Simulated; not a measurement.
# Te, PBE: a self-consistent calculation at fixed positions

Program: an electronic-structure code (development build), plane waves with its own PAW datasets. The system is an isolated atom, molecule or cluster in a periodic box.

## Input

Lengths are in Å, energies in eV and positions fractional. Keys for the starting density, mixing and convergence are left out.

```yaml
crystal:
  lattice:
    - [6.714365, 0.0, 0.0]
    - [0.0, 7.344561, 0.0]
    - [0.0, 0.0, 5.691625]
  atoms:
    - { symbol: Te, position: [0.079073, 0.663789, 0.601768] }
kpoints:
  mp_grid: { grid: [1, 1, 1], shift: [0.0, 0.0, 0.0] }
magnetization:
  spin_polarized: false
scf:
  occupations: { method: fermi_dirac }
  lower_state_search: "off"
hamiltonian:
  pseudopotentials: { kind: paw }
  xc: pbe
basis:
  ecutwfc: 420
```

## Result

- Free energy: -6977.0162 eV per cell, -6977.0162 eV per atom (its zero depends on the PAW datasets)
- Energy extrapolated to zero smearing: -6976.8269 eV per cell
- Valence electrons: 16
- k-points at the start of the run: 1
- Spin: not polarised

Electrons near each atom are the smooth valence density's integral over a sphere (radii in Å: Te 1.40). The spheres may overlap, only waves up to 11 Å⁻¹ are summed, and the values aren't ionic charges.

| Atom | Electrons |
|---|---|
| Te 1 | 13.83 |

Long-wave Fourier components of the smooth valence density, as its integral over the cell times exp(-iG·r), in electrons:

| h k l | d, Å | Re | Im |
|---|---|---|---|
| 0 1 0 | 7.345 | -7.38 | 12.3 |
| 1 0 0 | 6.714 | 12.3 | -6.69 |
| 0 0 1 | 5.692 | -10.8 | 8.04 |
| 1 1 0 | 4.956 | -0.57 | 12.7 |
| 1 -1 0 | 4.956 | -11.0 | -6.45 |
| 0 1 1 | 4.499 | -1.19 | -12.2 |
| 0 1 -1 | 4.499 | 11.3 | -4.65 |
| 1 0 1 | 4.342 | -5.07 | 10.9 |
| 1 0 -1 | 4.342 | -11.9 | -1.71 |
| 1 1 1 | 3.737 | -6.18 | -9.14 |
| 1 1 -1 | 3.737 | 6.97 | -8.55 |
| 1 -1 1 | 3.737 | 11.0 | -1.18 |
| 1 -1 -1 | 3.737 | 4.29 | 10.2 |
| 0 2 0 | 3.672 | -5.07 | -9.56 |

This state isn't known to be the ground state.
